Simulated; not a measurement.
# PGe, a composed functional with spin-orbit coupling: a self-consistent calculation at fixed positions

Program: an electronic-structure code (development build), plane waves with its own PAW datasets. The cell is strained, with displaced atoms. It was generated, and needn't be a real material.

## Input

Lengths are in Å, energies in eV and positions fractional. Keys for the starting density, mixing and convergence are left out.

```yaml
crystal:
  lattice:
    - [-0.015091, 3.673759, -0.001879]
    - [3.51245, -0.015091, -0.023707]
    - [1.767346, 1.830814, -2.66679]
  atoms:
    - { symbol: P, position: [0.429532, 0.470722, 0.149819] }
    - { symbol: Ge, position: [0.009629, 0.000625, 0.013379] }
kpoints:
  mp_grid: { grid: [4, 4, 4], shift: [0, 0, 0] }
magnetization:
  noncollinear: true
  spin_orbit: true
scf:
  occupations: { method: fermi_dirac, width: 0.0559 }
hamiltonian:
  pseudopotentials: { kind: paw_fr }
  xc:
    exchange: hjs_pbesol
    correlation: pbesol
    exx: { coeff: 0.153, omega: 0.282 }
basis:
  ecutwfc: 420
```

## Result

The hybrid ran on the mesh above. Its free energy and density were then corrected to a 6×6×7 mesh, by adding the change that a PBEsol run showed between the two meshes.

- Free energy: -5003.7644 eV per cell, -2501.8822 eV per atom (its zero depends on the PAW datasets)
- Valence electrons: 19
- k-points at the start of the run: 36
- Spin: spinor wavefunctions, with every site's spin moment under 0.01 μB

Electrons near each atom are the smooth valence density's integral over a sphere (radii in Å: P 1.39, Ge 1.40). The spheres may overlap, only waves up to 11 Å⁻¹ are summed, and the values aren't ionic charges.

| Atom | Electrons |
|---|---|
| P 1 | 4.65 |
| Ge 2 | 13.08 |

Long-wave Fourier components of the smooth valence density, as its integral over the cell times exp(-iG·r), in electrons:

| h k l | d, Å | Re | Im |
|---|---|---|---|
| 1 0 1 | 3.022 | 7.99 | -0.52 |
| 1 0 0 | 3.019 | 8.03 | -1.36 |
| 0 1 1 | 2.948 | 8.28 | 0.33 |
| 0 1 0 | 2.910 | 7.85 | -0.35 |
| 0 0 1 | 2.654 | 9.66 | -1.81 |
| 1 -1 0 | 2.549 | 9.80 | -0.20 |
| 1 1 1 | 2.528 | 9.62 | -1.62 |
| 1 -1 -1 | 1.847 | 6.84 | 0.26 |
| 1 1 2 | 1.840 | 6.63 | -1.64 |
| 2 0 1 | 1.837 | 6.73 | -1.39 |
| 1 -1 1 | 1.830 | 6.74 | -0.99 |
| 1 1 0 | 1.821 | 6.76 | -0.40 |
| 0 2 1 | 1.756 | 6.50 | -0.59 |
| 1 0 2 | 1.595 | 5.78 | -1.55 |

This state isn't known to be the ground state.
